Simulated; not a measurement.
# B4COCl6, a composed functional: a self-consistent calculation at fixed positions

Program: an electronic-structure code (development build), plane waves with its own PAW datasets. The cell is a slab in vacuum. It was generated, and needn't be a real material.

## Input

Lengths are in Å, energies in eV and positions fractional. Keys for the starting density, mixing and convergence are left out.

```yaml
crystal:
  lattice:
    - [6.846867, 0.0, 0.0]
    - [-2.069756, 6.549062, 0.0]
    - [0.0, 0.0, 21.91199441]
  atoms:
    - { symbol: B, position: [0.93024, 0.920886, 0.60305575] }
    - { symbol: B, position: [0.681365, 0.931681, 0.6101262] }
    - { symbol: B, position: [0.942467, 0.680082, 0.6120846] }
    - { symbol: B, position: [0.045514, 0.038914, 0.54103836] }
    - { symbol: C, position: [0.466433, 0.476701, 0.3879154] }
    - { symbol: O, position: [0.554102, 0.551313, 0.42867422] }
    - { symbol: Cl, position: [0.497407, 0.80645, 0.55412495] }
    - { symbol: Cl, position: [0.822575, 0.492106, 0.55634394] }
    - { symbol: Cl, position: [0.9509, 0.944706, 0.47151908] }
    - { symbol: Cl, position: [0.020148, 0.481323, 0.39994634] }
    - { symbol: Cl, position: [0.484848, 0.02811, 0.39710978] }
    - { symbol: Cl, position: [0.247321, 0.246312, 0.54856883] }
kpoints:
  mp_grid: { grid: [3, 3, 1], shift: [0.0, 0.5, 0.0] }
magnetization:
  spin_polarized: false
scf:
  occupations: { method: gaussian, width: 0.2714 }
  lower_state_search: "off"
hamiltonian:
  pseudopotentials: { kind: paw }
  xc: { exchange: { rpbe: 0.64, b88: 0.36 }, correlation: lyp }
efield:
  axis: 3
  dipole_correction: true
basis:
  ecutwfc: 420
```

## Result

- Free energy: -7952.8345 eV per cell, -662.7362 eV per atom (its zero depends on the PAW datasets)
- Energy extrapolated to zero smearing: -7952.5869 eV per cell
- Valence electrons: 64
- k-points at the start of the run: 5
- Spin: not polarised

Electrons near each atom are the smooth valence density's integral over a sphere (radii in Å: B 1.15, C 1.06, O 0.95, Cl 1.28). The spheres may overlap, only waves up to 11 Å⁻¹ are summed, and the values aren't ionic charges.

| Atom | Electrons |
|---|---|
| B 1 | 3.08 |
| B 2 | 2.69 |
| B 3 | 2.73 |
| B 4 | 3.66 |
| C 5 | 4.81 |
| O 6 | 6.04 |
| Cl 7 | 6.23 |
| Cl 8 | 6.23 |
| Cl 9 | 6.34 |
| Cl 10 | 5.91 |
| Cl 11 | 5.91 |
| Cl 12 | 6.41 |

Long-wave Fourier components of the smooth valence density, as its integral over the cell times exp(-iG·r), in electrons:

| h k l | d, Å | Re | Im |
|---|---|---|---|
| 0 0 1 | 21.912 | -55.5 | -1.71 |
| 0 0 2 | 10.956 | 34.0 | 1.74 |
| 0 0 3 | 7.304 | -8.84 | 0.63 |
| 0 1 0 | 6.549 | -1.09 | 4.57 |
| 1 0 0 | 6.529 | -0.26 | 4.25 |
| 0 1 1 | 6.275 | -2.36 | 0.94 |
| 0 1 -1 | 6.275 | 3.33 | -8.58 |
| 1 0 1 | 6.257 | -2.88 | 1.74 |
| 1 0 -1 | 6.257 | 2.27 | -8.76 |
| 0 1 2 | 5.621 | 4.91 | -5.24 |
| 0 1 -2 | 5.621 | -2.64 | 9.13 |
| 1 0 2 | 5.608 | 5.17 | -6.15 |
| 1 0 -2 | 5.608 | -1.58 | 9.46 |
| 1 -1 0 | 5.532 | 8.65 | -0.21 |

This state isn't known to be the ground state.
